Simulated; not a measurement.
# Sr2F6NH3, BLYP: a self-consistent calculation at fixed positions

Program: an electronic-structure code (development build), plane waves with its own PAW datasets. The cell is a known structure type with other elements put in, at an estimated volume. It was generated, and needn't be a real material.

## Input

Lengths are in Å, energies in eV and positions fractional. Keys for the starting density, mixing and convergence are left out.

```yaml
crystal:
  lattice:
    - [3.440378, 5.958907, 0.0]
    - [-3.440378, 5.958907, 0.0]
    - [0.0, 0.0, 3.707795]
  atoms:
    - { symbol: Sr, position: [0.6667, 0.6666, 0.0] }
    - { symbol: Sr, position: [0.3333, 0.3334, 0.0] }
    - { symbol: F, position: [0.0, 0.19, 0.0] }
    - { symbol: F, position: [0.19, 0.81, 0.0] }
    - { symbol: F, position: [0.81, 0.0, 0.0] }
    - { symbol: "N", position: [0.0, 0.0, 0.0] }
    - { symbol: F, position: [0.4532, 0.0, 0.5] }
    - { symbol: F, position: [0.0, 0.5468, 0.5] }
    - { symbol: F, position: [0.5468, 0.4532, 0.5] }
    - { symbol: H, position: [0.306194, 0.000237, 0.5] }
    - { symbol: H, position: [0.000237, 0.693569, 0.5] }
    - { symbol: H, position: [0.693569, 0.306194, 0.5] }
kpoints:
  mp_grid: { grid: [3, 3, 5], shift: [0.0, 0.0, 0.5] }
magnetization:
  spin_polarized: false
scf:
  occupations: { method: gaussian, width: 0.0136 }
  lower_state_search: "off"
hamiltonian:
  pseudopotentials: { kind: paw }
  xc: blyp
basis:
  ecutwfc: 420
```

## Result

- Free energy: -12397.6278 eV per cell, -1033.1357 eV per atom (its zero depends on the PAW datasets)
- Energy extrapolated to zero smearing: -12397.6271 eV per cell
- Valence electrons: 70
- k-points at the start of the run: 15
- Spin: not polarised

Electrons near each atom are the smooth valence density's integral over a sphere (radii in Å: Sr 1.40, F 0.96, N 1.02, H 0.66). The spheres may overlap, only waves up to 11 Å⁻¹ are summed, and the values aren't ionic charges.

| Atom | Electrons |
|---|---|
| Sr 1 | 8.06 |
| Sr 2 | 8.06 |
| F 3 | 6.94 |
| F 4 | 6.94 |
| F 5 | 6.94 |
| N 6 | 6.49 |
| F 7 | 6.80 |
| F 8 | 6.80 |
| F 9 | 6.80 |
| H 10 | 0.91 |
| H 11 | 0.91 |
| H 12 | 0.91 |

Long-wave Fourier components of the smooth valence density, as its integral over the cell times exp(-iG·r), in electrons:

| h k l | d, Å | Re | Im |
|---|---|---|---|
| 0 1 0 | 5.959 | 2.34 | 0.00 |
| 1 0 0 | 5.959 | 2.35 | 0.00 |
| 1 1 0 | 5.959 | 2.35 | 0.00 |
| 0 0 1 | 3.708 | 12.8 | 0.00 |
| 1 -1 0 | 3.440 | 7.29 | -1.13 |
| 1 2 0 | 3.440 | 7.29 | -1.13 |
| 2 1 0 | 3.440 | 7.29 | 1.13 |
| 0 1 1 | 3.148 | 12.6 | 0.00 |
| 0 1 -1 | 3.148 | 12.6 | 0.00 |
| 1 0 1 | 3.148 | 12.7 | 0.00 |
| 1 0 -1 | 3.148 | 12.7 | 0.00 |
| 1 1 1 | 3.148 | 12.7 | 0.00 |
| 1 1 -1 | 3.148 | 12.7 | 0.00 |
| 0 2 0 | 2.979 | 10.2 | 0.00 |

This state isn't known to be the ground state.
